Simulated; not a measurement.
# PdSe, PBE: a self-consistent calculation at fixed positions

Program: an electronic-structure code (development build), plane waves with its own PAW datasets. The cell is a known structure type with other elements put in, then strained and with its atoms displaced. It was generated, and needn't be a real material.

## Input

Lengths are in Å, energies in eV and positions fractional. Keys for the starting density, mixing and convergence are left out.

```yaml
crystal:
  lattice:
    - [-0.016218, 2.720021, 2.754195]
    - [2.725339, -0.015657, 2.753634]
    - [2.718058, 2.71218, -0.008377]
  atoms:
    - { symbol: Pd, position: [0.280719, 0.24398, 0.228648] }
    - { symbol: Se, position: [0.024218, 0.970834, 0.961674] }
kpoints:
  mp_grid: { grid: [6, 6, 6], shift: [0.5, 0.0, 0.0] }
magnetization:
  spin_polarized: false
scf:
  occupations: { method: fermi_dirac }
  lower_state_search: "off"
hamiltonian:
  pseudopotentials: { kind: paw }
  xc: pbe
basis:
  ecutwfc: 420
```

## Result

- Free energy: -12441.9026 eV per cell, -6220.9513 eV per atom (its zero depends on the PAW datasets)
- Energy extrapolated to zero smearing: -12441.8762 eV per cell
- Valence electrons: 34
- k-points at the start of the run: 108
- Spin: not polarised

Electrons near each atom are the smooth valence density's integral over a sphere (radii in Å: Pd 1.40, Se 1.40). The spheres may overlap, only waves up to 11 Å⁻¹ are summed, and the values aren't ionic charges.

| Atom | Electrons |
|---|---|
| Pd 1 | 17.57 |
| Se 2 | 15.41 |

Long-wave Fourier components of the smooth valence density, as the integral over the cell of the density times exp(-iG·r), in electrons:

| h k l | d, Å | Re | Im |
|---|---|---|---|
| 1 0 0 | 3.170 | 8.74 | -13.6 |
| 0 1 0 | 3.169 | 11.5 | -10.0 |
| 0 0 1 | 3.158 | 12.5 | -9.30 |
| 1 1 1 | 3.145 | 11.0 | 15.0 |
| 1 1 0 | 2.758 | -0.46 | 1.99 |
| 0 1 1 | 2.730 | -1.30 | 2.36 |
| 1 0 1 | 2.724 | -0.57 | 1.53 |
| 1 0 -1 | 1.943 | 13.7 | -5.17 |
| 0 1 -1 | 1.941 | 14.6 | -1.11 |
| 1 2 1 | 1.937 | 13.8 | 3.43 |
| 1 -1 0 | 1.937 | 14.0 | -4.09 |
| 2 1 1 | 1.935 | 14.3 | -0.59 |
| 1 1 2 | 1.920 | 13.4 | 4.45 |
| 2 1 0 | 1.661 | 8.12 | 4.23 |

This state isn't known to be the ground state.
